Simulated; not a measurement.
# Pu4, PBEsol: a self-consistent calculation at fixed positions

Program: an electronic-structure code (development build), plane waves with its own PAW datasets. The cell is a known structure type with other elements put in, at an estimated volume. It was generated, and needn't be a real material.

## Input

Lengths are in Å, energies in eV and positions fractional. Keys for the starting density, mixing and convergence are left out.

```yaml
crystal:
  lattice:
    - [3.4668848, 0.0, 0.0]
    - [-1.7334424, 3.00241384, 0.0]
    - [0.0, 0.0, 11.18139301]
  atoms:
    - { symbol: Pu, position: [0.0, 0.0, 0.0] }
    - { symbol: Pu, position: [0.0, 0.0, 0.5] }
    - { symbol: Pu, position: [0.33333, 0.66667, 0.75] }
    - { symbol: Pu, position: [0.66666, 0.33333, 0.25] }
kpoints:
  mp_grid: { grid: [6, 6, 2], shift: [0.0, 0.0, 0.5] }
magnetization:
  spin_polarized: false
scf:
  occupations: { method: methfessel_paxton, width: 0.0924 }
  lower_state_search: "off"
hamiltonian:
  pseudopotentials: { kind: paw }
  xc: pbesol
basis:
  ecutwfc: 420
```

## Result

- Free energy: -59508.6342 eV per cell, -14877.1585 eV per atom (its zero depends on the PAW datasets)
- Energy extrapolated to zero smearing: -59508.6356 eV per cell
- Valence electrons: 64
- k-points at the start of the run: 7
- Spin: not polarised

Electrons near each atom are the smooth valence density's integral over a sphere (radii in Å: Pu 1.40). The spheres may overlap, only waves up to 11 Å⁻¹ are summed, and the values aren't ionic charges.

| Atom | Electrons |
|---|---|
| Pu 1 | 13.27 |
| Pu 2 | 13.27 |
| Pu 3 | 13.27 |
| Pu 4 | 13.27 |

Long-wave Fourier components of the smooth valence density, as the integral over the cell of the density times exp(-iG·r), in electrons:

| h k l | d, Å | Re | Im |
|---|---|---|---|
| 0 1 0 | 3.002 | 7.35 | 0.00 |
| 1 0 0 | 3.002 | 7.35 | 0.00 |
| 1 -1 0 | 3.002 | 7.35 | 0.00 |
| 0 1 1 | 2.900 | -12.1 | 0.00 |
| 0 1 -1 | 2.900 | 12.1 | 0.00 |
| 1 0 1 | 2.900 | 12.1 | 0.00 |
| 1 0 -1 | 2.900 | -12.1 | 0.00 |
| 1 -1 1 | 2.900 | -12.1 | 0.00 |
| 1 -1 -1 | 2.900 | 12.1 | 0.00 |
| 0 0 4 | 2.795 | 26.5 | 0.00 |
| 0 1 2 | 2.645 | 18.3 | 0.00 |
| 0 1 -2 | 2.645 | 18.3 | 0.00 |
| 1 0 2 | 2.645 | 18.3 | 0.00 |
| 1 0 -2 | 2.645 | 18.3 | 0.00 |

This state isn't known to be the ground state.
